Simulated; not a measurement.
# B6Ru3Lu2, r2SCAN: a self-consistent calculation at fixed positions

Program: an electronic-structure code (development build), plane waves with its own PAW datasets. The cell is a known structure type with other elements put in, at an estimated volume. It was generated, and needn't be a real material.

## Input

Lengths are in Å, energies in eV and positions fractional. Keys for the starting density, mixing and convergence are left out.

```yaml
crystal:
  lattice:
    - [3.876973, 4.382554, 0.0]
    - [3.876973, -4.382554, 0.0]
    - [0.0, 0.0, -3.494865]
  atoms:
    - { symbol: B, position: [0.391, 0.077, 0.5] }
    - { symbol: B, position: [0.609, 0.923, 0.5] }
    - { symbol: B, position: [0.077, 0.391, 0.5] }
    - { symbol: B, position: [0.923, 0.609, 0.5] }
    - { symbol: Ru, position: [0.0, 0.0, 0.5] }
    - { symbol: B, position: [0.376, 0.376, 0.5] }
    - { symbol: B, position: [0.624, 0.624, 0.5] }
    - { symbol: Ru, position: [0.223, 0.223, 0.0] }
    - { symbol: Ru, position: [0.777, 0.777, 0.0] }
    - { symbol: Lu, position: [0.2768, 0.7232, 0.0] }
    - { symbol: Lu, position: [0.7232, 0.2768, 0.0] }
kpoints:
  mp_grid: { grid: [3, 3, 5], shift: [0.0, 0.0, 0.0] }
magnetization:
  spin_polarized: false
scf:
  occupations: { method: fermi_dirac, width: 0.0166 }
  lower_state_search: "off"
hamiltonian:
  pseudopotentials: { kind: paw }
  xc: r2scan
basis:
  ecutwfc: 500
```

## Result

- Free energy: -48103.2733 eV per cell, -4373.0248 eV per atom (its zero depends on the PAW datasets)
- Energy extrapolated to zero smearing: -48103.2693 eV per cell
- Valence electrons: 116
- k-points at the start of the run: 12
- Spin: not polarised

Electrons near each atom are the smooth valence density's integral over a sphere (radii in Å: B 1.15, Ru 1.40, Lu 1.40). The spheres may overlap, only waves up to 11 Å⁻¹ are summed, and the values aren't ionic charges.

| Atom | Electrons |
|---|---|
| B 1 | 3.37 |
| B 2 | 3.37 |
| B 3 | 3.37 |
| B 4 | 3.37 |
| Ru 5 | 15.85 |
| B 6 | 3.39 |
| B 7 | 3.39 |
| Ru 8 | 15.99 |
| Ru 9 | 15.99 |
| Lu 10 | 23.04 |
| Lu 11 | 23.04 |

Long-wave Fourier components of the smooth valence density, as its integral over the cell times exp(-iG·r), in electrons:

| h k l | d, Å | Re | Im |
|---|---|---|---|
| 0 1 0 | 5.808 | 8.15 | 0.00 |
| 1 0 0 | 5.808 | 8.15 | 0.00 |
| 1 -1 0 | 4.383 | -0.30 | 0.00 |
| 1 1 0 | 3.877 | 21.2 | 0.00 |
| 0 0 1 | 3.495 | 38.0 | 0.00 |
| 0 1 1 | 2.994 | -10.5 | 0.00 |
| 0 1 -1 | 2.994 | -10.5 | 0.00 |
| 1 0 1 | 2.994 | -10.5 | 0.00 |
| 1 0 -1 | 2.994 | -10.5 | 0.00 |
| 0 2 0 | 2.904 | -37.9 | 0.00 |
| 2 0 0 | 2.904 | -37.9 | 0.00 |
| 1 -2 0 | 2.734 | 25.2 | 0.00 |
| 2 -1 0 | 2.734 | 25.2 | 0.00 |
| 1 -1 1 | 2.732 | -22.2 | 0.00 |

This state isn't known to be the ground state.
